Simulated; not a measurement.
# Na4O8Co2Si2, PBE: a self-consistent calculation at fixed positions

Program: an electronic-structure code (development build), plane waves with its own PAW datasets. The cell is a known structure type with other elements put in, then strained and with its atoms displaced. It was generated, and needn't be a real material.

## Input

Lengths are in Å, energies in eV and positions fractional. Keys for the starting density, mixing and convergence are left out.

```yaml
crystal:
  lattice:
    - [5.004306, 0.042192, 0.036289]
    - [2.457125, -5.653716, -0.045756]
    - [-0.050817, -0.083847, -7.00376]
  atoms:
    - { symbol: Na, position: [0.05921, 0.862981, 0.778364] }
    - { symbol: Na, position: [0.92418, 0.16095, 0.269929] }
    - { symbol: Na, position: [0.577301, 0.822437, 0.419308] }
    - { symbol: Na, position: [0.391392, 0.189573, 0.924769] }
    - { symbol: O, position: [0.644197, 0.710433, 0.791854] }
    - { symbol: O, position: [0.344898, 0.296727, 0.286975] }
    - { symbol: Co, position: [0.797184, 0.405416, 0.688428] }
    - { symbol: Co, position: [0.193127, 0.594563, 0.184395] }
    - { symbol: Si, position: [0.69824, 0.601055, 0.979085] }
    - { symbol: Si, position: [0.298249, 0.396586, 0.480268] }
    - { symbol: O, position: [0.440282, 0.685411, 0.069669] }
    - { symbol: O, position: [0.573996, 0.313083, 0.574571] }
    - { symbol: O, position: [0.894872, 0.685954, 0.072101] }
    - { symbol: O, position: [0.135515, 0.312306, 0.585225] }
    - { symbol: O, position: [0.834409, 0.336943, 0.950074] }
    - { symbol: O, position: [0.164767, 0.647269, 0.435262] }
kpoints:
  mp_grid: { grid: [4, 3, 3], shift: [0.5, 0.5, 0.0] }
magnetization:
  spin_polarized: false
scf:
  occupations: { method: fermi_dirac }
  lower_state_search: "off"
hamiltonian:
  pseudopotentials: { kind: paw }
  xc: pbe
basis:
  ecutwfc: 420
```

## Result

- Free energy: -22001.0275 eV per cell, -1375.0642 eV per atom (its zero depends on the PAW datasets)
- Energy extrapolated to zero smearing: -22000.7866 eV per cell
- Valence electrons: 126
- k-points at the start of the run: 18
- Spin: not polarised

Electrons near each atom are the smooth valence density's integral over a sphere (radii in Å: Na 1.40, O 0.95, Co 1.39, Si 1.40). The spheres may overlap, only waves up to 11 Å⁻¹ are summed, and the values aren't ionic charges.

| Atom | Electrons |
|---|---|
| Na 1 | 8.20 |
| Na 2 | 8.23 |
| Na 3 | 8.18 |
| Na 4 | 8.20 |
| O 5 | 6.01 |
| O 6 | 6.00 |
| Co 7 | 18.69 |
| Co 8 | 19.28 |
| Si 9 | 11.71 |
| Si 10 | 12.04 |
| O 11 | 6.15 |
| O 12 | 6.16 |
| O 13 | 6.23 |
| O 14 | 6.17 |
| O 15 | 5.95 |
| O 16 | 6.03 |

Long-wave Fourier components of the smooth valence density, as its integral over the cell times exp(-iG·r), in electrons:

| h k l | d, Å | Re | Im |
|---|---|---|---|
| 0 0 1 | 7.002 | 1.60 | -0.07 |
| 0 1 0 | 5.673 | -32.1 | -1.31 |
| 1 0 0 | 4.606 | 6.31 | -0.75 |
| 1 1 0 | 4.551 | 2.71 | -0.20 |
| 0 1 1 | 4.458 | 11.1 | 11.2 |
| 0 1 -1 | 4.359 | -11.4 | 9.31 |
| 1 0 -1 | 3.888 | 26.7 | -1.66 |
| 1 1 -1 | 3.822 | -24.3 | 1.22 |
| 1 1 1 | 3.809 | 24.5 | 2.50 |
| 1 0 1 | 3.809 | -23.0 | -2.69 |
| 0 0 2 | 3.501 | -11.1 | -7.66 |
| 1 -1 0 | 3.041 | -10.8 | 0.72 |
| 0 1 2 | 3.010 | 0.97 | 23.3 |
| 1 2 0 | 2.994 | -11.2 | -1.68 |

This state isn't known to be the ground state.
